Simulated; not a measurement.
# In2Er2, PBE: a self-consistent calculation at fixed positions

Program: an electronic-structure code (development build), plane waves with its own PAW datasets. The cell is strained, with displaced atoms. It was generated, and needn't be a real material.

## Input

Lengths are in Å, energies in eV and positions fractional. Keys for the starting density, mixing and convergence are left out.

```yaml
crystal:
  lattice:
    - [3.711119, -0.000326, -3.712309]
    - [-0.012839, 3.728106, -0.012514]
    - [3.804502, -0.025353, 3.805692]
  atoms:
    - { symbol: In, position: [0.022641, 0.527865, 0.489463] }
    - { symbol: In, position: [0.506222, 0.552885, 0.026493] }
    - { symbol: Er, position: [0.015727, 0.997286, 0.980708] }
    - { symbol: Er, position: [0.547301, 0.070468, 0.523933] }
kpoints:
  mp_grid: { grid: [4, 5, 4], shift: [0.0, 0.0, 0.5] }
magnetization:
  spin_polarized: false
scf:
  occupations: { method: methfessel_paxton, width: 0.0464 }
  lower_state_search: "off"
hamiltonian:
  pseudopotentials: { kind: paw }
  xc: pbe
basis:
  ecutwfc: 420
```

## Result

- Free energy: -35369.0773 eV per cell, -8842.2693 eV per atom (its zero depends on the PAW datasets)
- Energy extrapolated to zero smearing: -35369.0756 eV per cell
- Valence electrons: 70
- k-points at the start of the run: 40
- Spin: not polarised

Electrons near each atom are the smooth valence density's integral over a sphere (radii in Å: In 1.40, Er 1.40). The spheres may overlap, only waves up to 11 Å⁻¹ are summed, and the values aren't ionic charges.

| Atom | Electrons |
|---|---|
| In 1 | 11.55 |
| In 2 | 11.54 |
| Er 3 | 20.02 |
| Er 4 | 20.03 |

Long-wave Fourier components of the smooth valence density, as its integral over the cell times exp(-iG·r), in electrons:

| h k l | d, Å | Re | Im |
|---|---|---|---|
| 0 0 1 | 5.381 | -0.05 | 2.62 |
| 1 0 0 | 5.249 | 0.64 | 2.55 |
| 1 0 -1 | 3.758 | 14.7 | -5.32 |
| 1 0 1 | 3.757 | 13.5 | -4.26 |
| 0 1 0 | 3.728 | 14.0 | -2.26 |
| 0 1 -1 | 3.078 | 0.44 | 2.20 |
| 0 1 1 | 3.051 | 3.25 | 13.1 |
| 1 -1 0 | 3.040 | -0.27 | -1.88 |
| 1 1 0 | 3.039 | 3.65 | 8.29 |
| 0 0 2 | 2.691 | 39.2 | -2.08 |
| 1 1 -1 | 2.655 | 37.0 | -14.0 |
| 1 -1 1 | 2.655 | 40.0 | 1.52 |
| 1 -1 -1 | 2.638 | 38.3 | 3.49 |
| 1 1 1 | 2.637 | 33.8 | -14.9 |

This state isn't known to be the ground state.
